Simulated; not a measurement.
# Ga2SiMn3Dy3, r2SCAN: a self-consistent calculation at fixed positions

Program: an electronic-structure code (development build), plane waves with its own PAW datasets. The cell is disordered. It was generated, and needn't be a real material.

## Input

Lengths are in Å, energies in eV and positions fractional. Keys for the starting density, mixing and convergence are left out.

```yaml
crystal:
  lattice:
    - [5.866792, -0.893756, 0.258221]
    - [1.318198, 6.219142, 0.512825]
    - [0.003849, -0.293545, 4.893664]
  atoms:
    - { symbol: Ga, position: [0.352355, 0.329486, 0.658562] }
    - { symbol: Ga, position: [0.332261, 0.544011, 0.250694] }
    - { symbol: Si, position: [0.074955, 0.224472, 0.980469] }
    - { symbol: Mn, position: [0.544205, 0.218569, 0.082801] }
    - { symbol: Mn, position: [0.172094, 0.037659, 0.449241] }
    - { symbol: Mn, position: [0.350643, 0.713381, 0.704449] }
    - { symbol: Dy, position: [0.691394, 0.008404, 0.578743] }
    - { symbol: Dy, position: [0.95548, 0.783268, 0.069653] }
    - { symbol: Dy, position: [0.792765, 0.496712, 0.596343] }
kpoints:
  mp_grid: { grid: [3, 3, 4], shift: [0.5, 0.0, 0.5] }
magnetization:
  spin_polarized: false
scf:
  occupations: { method: fermi_dirac }
  lower_state_search: standard
hamiltonian:
  pseudopotentials: { kind: paw }
  xc: r2scan
basis:
  ecutwfc: 500
```

## Result

- Free energy: -51765.4801 eV per cell, -5751.7200 eV per atom (its zero depends on the PAW datasets)
- Energy extrapolated to zero smearing: -51764.9547 eV per cell
- Valence electrons: 135
- k-points at the start of the run: 18
- Spin: not polarised

Electrons near each atom are the smooth valence density's integral over a sphere (radii in Å: Ga 1.40, Si 1.40, Mn 1.40, Dy 1.40). The spheres may overlap, only waves up to 11 Å⁻¹ are summed, and the values aren't ionic charges.

| Atom | Electrons |
|---|---|
| Ga 1 | 12.56 |
| Ga 2 | 12.17 |
| Si 3 | 3.19 |
| Mn 4 | 14.29 |
| Mn 5 | 14.34 |
| Mn 6 | 14.41 |
| Dy 7 | 18.03 |
| Dy 8 | 17.97 |
| Dy 9 | 17.90 |

Long-wave Fourier components of the smooth valence density, as its integral over the cell times exp(-iG·r), in electrons:

| h k l | d, Å | Re | Im |
|---|---|---|---|
| 0 1 0 | 6.365 | 0.07 | 2.48 |
| 1 0 0 | 5.921 | -9.88 | -2.33 |
| 0 0 1 | 4.895 | -21.4 | 10.6 |
| 1 1 0 | 4.471 | 8.58 | 26.2 |
| 1 -1 0 | 4.211 | 5.35 | -14.5 |
| 0 1 1 | 3.916 | -3.81 | 1.88 |
| 1 0 1 | 3.873 | -1.25 | -9.87 |
| 0 1 -1 | 3.845 | -2.77 | 10.6 |
| 1 0 -1 | 3.680 | 12.9 | 8.11 |
| 1 1 1 | 3.391 | 15.5 | 21.4 |
| 1 -1 1 | 3.232 | -8.55 | -20.3 |
| 1 1 -1 | 3.218 | -10.2 | 31.3 |
| 0 2 0 | 3.183 | 5.87 | -6.74 |
| 1 -1 -1 | 3.155 | 8.27 | -3.85 |

This state isn't known to be the ground state.
